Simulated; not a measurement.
# Nb2Si4, a composed functional: a self-consistent calculation at fixed positions

Program: an electronic-structure code (development build), plane waves with its own PAW datasets. The cell is a known structure type with other elements put in, at an estimated volume. It was generated, and needn't be a real material.

## Input

Lengths are in Å, energies in eV and positions fractional. Keys for the starting density, mixing and convergence are left out.

```yaml
crystal:
  lattice:
    - [0.0, 3.673181, 3.673181]
    - [3.673181, 0.0, 3.673181]
    - [3.673181, 3.673181, 0.0]
  atoms:
    - { symbol: Nb, position: [0.0, 0.0, 0.0] }
    - { symbol: Nb, position: [0.25, 0.25, 0.25] }
    - { symbol: Si, position: [0.625, 0.625, 0.625] }
    - { symbol: Si, position: [0.125, 0.625, 0.625] }
    - { symbol: Si, position: [0.625, 0.625, 0.125] }
    - { symbol: Si, position: [0.625, 0.125, 0.625] }
kpoints:
  mp_grid: { grid: [4, 4, 4], shift: [0.0, 0.0, 0.0] }
magnetization:
  spin_polarized: false
scf:
  occupations: { method: methfessel_paxton, width: 0.0651 }
  lower_state_search: "off"
hamiltonian:
  pseudopotentials: { kind: paw }
  xc: { exchange: { rpw86: 0.7, pbe: 0.3 }, correlation: lda }
basis:
  ecutwfc: 420
```

## Result

- Free energy: -11881.7397 eV per cell, -1980.2900 eV per atom (its zero depends on the PAW datasets)
- Energy extrapolated to zero smearing: -11881.7414 eV per cell
- Valence electrons: 42
- k-points at the start of the run: 8
- Spin: not polarised

Electrons near each atom are the smooth valence density's integral over a sphere (radii in Å: Nb 1.40, Si 1.40). The spheres may overlap, only waves up to 11 Å⁻¹ are summed, and the values aren't ionic charges.

| Atom | Electrons |
|---|---|
| Nb 1 | 11.19 |
| Nb 2 | 11.19 |
| Si 3 | 3.50 |
| Si 4 | 3.50 |
| Si 5 | 3.50 |
| Si 6 | 3.50 |

Long-wave Fourier components of the smooth valence density, as its integral over the cell times exp(-iG·r), in electrons:

| h k l | d, Å | Re | Im |
|---|---|---|---|
| 0 1 0 | 4.241 | 6.15 | -6.15 |
| 1 0 0 | 4.241 | 6.15 | -6.15 |
| 0 0 1 | 4.241 | 6.15 | -6.15 |
| 1 1 1 | 4.241 | 6.15 | 6.15 |
| 1 -1 0 | 2.597 | 11.3 | 0.00 |
| 0 1 -1 | 2.597 | 11.3 | 0.00 |
| 1 0 -1 | 2.597 | 11.3 | 0.00 |
| 1 2 1 | 2.597 | 11.3 | 0.00 |
| 2 1 1 | 2.597 | 11.3 | 0.00 |
| 1 1 2 | 2.597 | 11.3 | 0.00 |
| 0 2 1 | 2.215 | 4.75 | 4.75 |
| 1 1 -1 | 2.215 | 4.75 | -4.75 |
| 1 2 0 | 2.215 | 4.75 | 4.75 |
| 1 2 2 | 2.215 | 4.75 | -4.75 |

This state isn't known to be the ground state.
